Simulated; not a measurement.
# Pb6La, PBE with spin-orbit coupling: a self-consistent calculation at fixed positions

Program: an electronic-structure code (development build), plane waves with its own PAW datasets. The cell is a crystal's, with a point defect. It was generated, and needn't be a real material.

## Input

Lengths are in Å, energies in eV and positions fractional. Keys for the starting density, mixing and convergence are left out.

```yaml
crystal:
  lattice:
    - [9.598962, 0.175114, -0.124756]
    - [0.087557, 4.72618, -0.001979]
    - [-0.062378, -0.001979, 4.912215]
  atoms:
    - { symbol: Pb, position: [0.996581, 0.499419, 0.523136] }
    - { symbol: Pb, position: [0.499104, 0.475548, 0.487727] }
    - { symbol: Pb, position: [0.251527, 0.991644, 0.4869] }
    - { symbol: Pb, position: [0.73956, 0.003463, 0.477367] }
    - { symbol: Pb, position: [0.239027, 0.516953, 0.011495] }
    - { symbol: Pb, position: [0.736657, 0.501303, 0.982461] }
    - { symbol: La, position: [0.504253, 0.997556, 0.984804] }
kpoints:
  mp_grid: { grid: [2, 4, 4], shift: [0.0, 0.0, 0.5] }
magnetization:
  noncollinear: true
  spin_orbit: true
scf:
  occupations: { method: cold, width: 0.0109 }
hamiltonian:
  pseudopotentials: { kind: paw_fr }
  xc: pbe
basis:
  ecutwfc: 420
```

## Result

- Free energy: -77926.9822 eV per cell, -11132.4260 eV per atom (its zero depends on the PAW datasets)
- Energy extrapolated to zero smearing: -77926.9822 eV per cell
- Valence electrons: 95
- k-points at the start of the run: 16
- Spin: spinor wavefunctions, with every site's spin moment under 0.01 μB

Electrons near each atom are the smooth valence density's integral over a sphere (radii in Å: Pb 1.40, La 1.40). The spheres may overlap, only waves up to 11 Å⁻¹ are summed, and the values aren't ionic charges.

| Atom | Electrons |
|---|---|
| Pb 1 | 11.97 |
| Pb 2 | 12.15 |
| Pb 3 | 12.07 |
| Pb 4 | 12.09 |
| Pb 5 | 12.04 |
| Pb 6 | 12.09 |
| La 7 | 8.29 |

Long-wave Fourier components of the smooth valence density, as its integral over the cell times exp(-iG·r), in electrons:

| h k l | d, Å | Re | Im |
|---|---|---|---|
| 1 0 0 | 9.592 | -11.0 | 0.43 |
| 0 0 1 | 4.911 | -14.1 | -0.59 |
| 2 0 0 | 4.796 | -13.9 | -4.24 |
| 0 1 0 | 4.724 | -13.9 | -0.02 |
| 1 0 -1 | 4.418 | -4.51 | -1.50 |
| 1 0 1 | 4.327 | -6.95 | 1.66 |
| 1 1 0 | 4.301 | -5.33 | 1.45 |
| 1 -1 0 | 4.177 | -8.50 | -1.47 |
| 2 0 -1 | 3.476 | -11.9 | -5.04 |
| 2 1 0 | 3.429 | -12.1 | -1.59 |
| 0 1 -1 | 3.405 | -12.0 | 4.44 |
| 0 1 1 | 3.404 | -12.1 | -0.24 |
| 2 0 1 | 3.388 | -12.0 | 0.23 |
| 2 -1 0 | 3.305 | -12.1 | 3.30 |

This state isn't known to be the ground state.
